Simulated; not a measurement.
# KTe2, r2SCAN: a self-consistent calculation at fixed positions

Program: an electronic-structure code (development build), plane waves with its own PAW datasets. The cell is a known structure type with other elements put in, at an estimated volume. It was generated, and needn't be a real material.

## Input

Lengths are in Å, energies in eV and positions fractional. Keys for the starting density, mixing and convergence are left out.

```yaml
crystal:
  lattice:
    - [4.122959, 0.0, 0.0]
    - [-2.061479, 3.570592, 0.0]
    - [0.0, 0.0, 7.146462]
  atoms:
    - { symbol: K, position: [0.0, 0.0, 0.0] }
    - { symbol: Te, position: [0.3333, 0.6667, 0.25] }
    - { symbol: Te, position: [0.6667, 0.3333, 0.75] }
kpoints:
  mp_grid: { grid: [5, 5, 3], shift: [0.0, 0.0, 0.0] }
magnetization:
  spin_polarized: false
scf:
  occupations: { method: fermi_dirac }
  lower_state_search: "off"
hamiltonian:
  pseudopotentials: { kind: paw }
  xc: r2scan
basis:
  ecutwfc: 500
```

## Result

- Free energy: -15530.0751 eV per cell, -5176.6917 eV per atom (its zero depends on the PAW datasets)
- Energy extrapolated to zero smearing: -15529.9911 eV per cell
- Valence electrons: 41
- k-points at the start of the run: 24
- Spin: not polarised

Electrons near each atom are the smooth valence density's integral over a sphere (radii in Å: K 1.40, Te 1.40). The spheres may overlap, only waves up to 11 Å⁻¹ are summed, and the values aren't ionic charges.

| Atom | Electrons |
|---|---|
| K 1 | 8.10 |
| Te 2 | 13.97 |
| Te 3 | 13.97 |

Long-wave Fourier components of the smooth valence density, as its integral over the cell times exp(-iG·r), in electrons:

| h k l | d, Å | Re | Im |
|---|---|---|---|
| 0 0 1 | 7.146 | 7.84 | 0.00 |
| 0 0 2 | 3.573 | -15.6 | 0.00 |
| 1 0 0 | 3.571 | -4.92 | 0.00 |
| 0 1 0 | 3.571 | -4.92 | 0.00 |
| 1 -1 0 | 3.571 | -4.93 | 0.00 |
| 1 0 1 | 3.194 | -11.8 | 0.00 |
| 1 0 -1 | 3.194 | 22.3 | 0.00 |
| 0 1 1 | 3.194 | 22.3 | 0.00 |
| 0 1 -1 | 3.194 | -11.8 | 0.00 |
| 1 -1 1 | 3.194 | 22.3 | 0.00 |
| 1 -1 -1 | 3.194 | -11.8 | 0.00 |
| 1 0 2 | 2.526 | 12.0 | 0.00 |
| 1 0 -2 | 2.526 | 12.2 | 0.00 |
| 0 1 2 | 2.526 | 12.2 | 0.00 |

This state isn't known to be the ground state.
